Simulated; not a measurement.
# Sb2Ba2Ag2, a composed functional: a self-consistent calculation at fixed positions

Program: an electronic-structure code (development build), plane waves with its own PAW datasets. The cell is a known structure type with other elements put in, at an estimated volume. It was generated, and needn't be a real material.

## Input

Lengths are in Å, energies in eV and positions fractional. Keys for the starting density, mixing and convergence are left out.

```yaml
crystal:
  lattice:
    - [2.440391, 4.226878, 0.0]
    - [-2.440391, 4.226878, 0.0]
    - [0.0, 0.0, 9.012647]
  atoms:
    - { symbol: Sb, position: [0.3333, 0.3334, 0.75] }
    - { symbol: Sb, position: [0.6666, 0.6667, 0.25] }
    - { symbol: Ba, position: [0.3333, 0.3334, 0.25] }
    - { symbol: Ba, position: [0.6666, 0.6667, 0.75] }
    - { symbol: Ag, position: [0.0, 0.0, 0.0] }
    - { symbol: Ag, position: [0.0, 0.0, 0.5] }
kpoints:
  mp_grid: { grid: [3, 3, 1], shift: [0, 0, 0] }
magnetization:
  spin_polarized: false
scf:
  occupations: { method: fermi_dirac, width: 0.0277 }
hamiltonian:
  pseudopotentials: { kind: paw }
  xc: { exchange: pbe, correlation: pbe, exx: { coeff: 0.387 } }
basis:
  ecutwfc: 420
```

## Result

The hybrid ran on the mesh above. Its free energy and density were then corrected to a 4×4×2 mesh, by adding the change that a PBE run showed between the two meshes.

- Free energy: -40077.1736 eV per cell, -6679.5289 eV per atom (its zero depends on the PAW datasets)
- Valence electrons: 88
- k-points at the start of the run: 4
- Spin: not polarised

Electrons near each atom are the smooth valence density's integral over a sphere (radii in Å: Sb 1.40, Ba 1.40, Ag 1.40). The spheres may overlap, only waves up to 11 Å⁻¹ are summed, and the values aren't ionic charges.

| Atom | Electrons |
|---|---|
| Sb 1 | 13.30 |
| Sb 2 | 13.30 |
| Ba 3 | 7.59 |
| Ba 4 | 7.59 |
| Ag 5 | 17.90 |
| Ag 6 | 17.90 |

Long-wave Fourier components of the smooth valence density, as its integral over the cell times exp(-iG·r), in electrons:

| h k l | d, Å | Re | Im |
|---|---|---|---|
| 0 0 2 | 4.506 | -3.90 | 0.00 |
| 0 1 0 | 4.227 | 13.9 | 0.01 |
| 1 0 0 | 4.227 | 13.9 | -0.01 |
| 1 1 0 | 4.227 | 13.9 | 0.00 |
| 0 1 1 | 3.827 | 9.91 | 0.00 |
| 0 1 -1 | 3.827 | -9.91 | 0.00 |
| 1 0 1 | 3.827 | 9.91 | 0.00 |
| 1 0 -1 | 3.827 | -9.91 | 0.00 |
| 1 1 1 | 3.827 | -9.98 | 0.00 |
| 1 1 -1 | 3.827 | 9.98 | 0.00 |
| 0 1 2 | 3.083 | 38.5 | 0.00 |
| 0 1 -2 | 3.083 | 38.5 | 0.00 |
| 1 0 2 | 3.083 | 38.5 | 0.00 |
| 1 0 -2 | 3.083 | 38.5 | 0.00 |

This state isn't known to be the ground state.
